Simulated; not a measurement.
# Na2B2F8In3Er, PBE: a self-consistent calculation at fixed positions

Program: an electronic-structure code (development build), plane waves with its own PAW datasets. The cell is a stack of two films. It was generated, and needn't be a real material.

## Input

Lengths are in Å, energies in eV and positions fractional. Keys for the starting density, mixing and convergence are left out.

```yaml
crystal:
  lattice:
    - [4.402908, -0.018635, 0.049159]
    - [0.213167, -4.443194, -0.124795]
    - [0.124938, 0.323314, 12.127072]
  atoms:
    - { symbol: Na, position: [0.373391, 0.948111, 0.447706] }
    - { symbol: Na, position: [0.692035, 0.626877, 0.14467] }
    - { symbol: B, position: [0.858222, 0.418864, 0.440689] }
    - { symbol: B, position: [0.217274, 0.10391, 0.144596] }
    - { symbol: F, position: [0.743858, 0.552678, 0.543245] }
    - { symbol: F, position: [0.333279, 0.00287, 0.249138] }
    - { symbol: F, position: [0.327474, 0.988924, 0.051738] }
    - { symbol: F, position: [0.733334, 0.583163, 0.347263] }
    - { symbol: F, position: [0.166724, 0.465203, 0.44597] }
    - { symbol: F, position: [0.907678, 0.075362, 0.143757] }
    - { symbol: F, position: [0.232942, 0.414294, 0.141128] }
    - { symbol: F, position: [0.843725, 0.140623, 0.437995] }
    - { symbol: In, position: [0.934329, 0.867366, 0.889454] }
    - { symbol: In, position: [0.417476, 0.363294, 0.885269] }
    - { symbol: In, position: [0.939079, 0.359472, 0.701098] }
    - { symbol: Er, position: [0.456576, 0.880763, 0.702354] }
kpoints:
  mp_grid: { grid: [4, 4, 2], shift: [0.5, 0.5, 0.5] }
magnetization:
  spin_polarized: false
scf:
  occupations: { method: fermi_dirac }
  lower_state_search: "off"
hamiltonian:
  pseudopotentials: { kind: paw }
  xc: pbe
basis:
  ecutwfc: 420
```

## Result

- Free energy: -38640.1760 eV per cell, -2415.0110 eV per atom (its zero depends on the PAW datasets)
- Energy extrapolated to zero smearing: -38639.8666 eV per cell
- Valence electrons: 141
- k-points at the start of the run: 16
- Spin: not polarised

Electrons near each atom are the smooth valence density's integral over a sphere (radii in Å: Na 1.40, B 1.15, F 0.96, In 1.40, Er 1.40). The spheres may overlap, only waves up to 11 Å⁻¹ are summed, and the values aren't ionic charges.

| Atom | Electrons |
|---|---|
| Na 1 | 8.30 |
| Na 2 | 8.30 |
| B 3 | 6.71 |
| B 4 | 6.69 |
| F 5 | 6.86 |
| F 6 | 6.80 |
| F 7 | 6.94 |
| F 8 | 6.79 |
| F 9 | 6.87 |
| F 10 | 6.88 |
| F 11 | 6.87 |
| F 12 | 6.98 |
| In 13 | 11.48 |
| In 14 | 11.50 |
| In 15 | 11.60 |
| Er 16 | 20.10 |

Long-wave Fourier components of the smooth valence density, as its integral over the cell times exp(-iG·r), in electrons:

| h k l | d, Å | Re | Im |
|---|---|---|---|
| 0 0 1 | 12.111 | -3.07 | 7.04 |
| 0 0 2 | 6.055 | -7.44 | -4.26 |
| 0 1 0 | 4.437 | 7.80 | 3.24 |
| 1 0 0 | 4.396 | -8.22 | -2.26 |
| 0 1 -1 | 4.243 | 12.4 | -4.02 |
| 1 0 1 | 4.165 | -0.44 | -15.9 |
| 1 0 -1 | 4.101 | 1.52 | -2.65 |
| 0 1 1 | 4.094 | 2.35 | 1.30 |
| 0 0 3 | 4.037 | -13.4 | -23.9 |
| 0 1 -2 | 3.678 | -8.46 | -1.72 |
| 1 0 2 | 3.599 | 7.25 | 4.55 |
| 1 0 -2 | 3.517 | 8.97 | -3.55 |
| 0 1 2 | 3.488 | -3.43 | -7.98 |
| 1 1 0 | 3.209 | -17.9 | -30.4 |

This state isn't known to be the ground state.
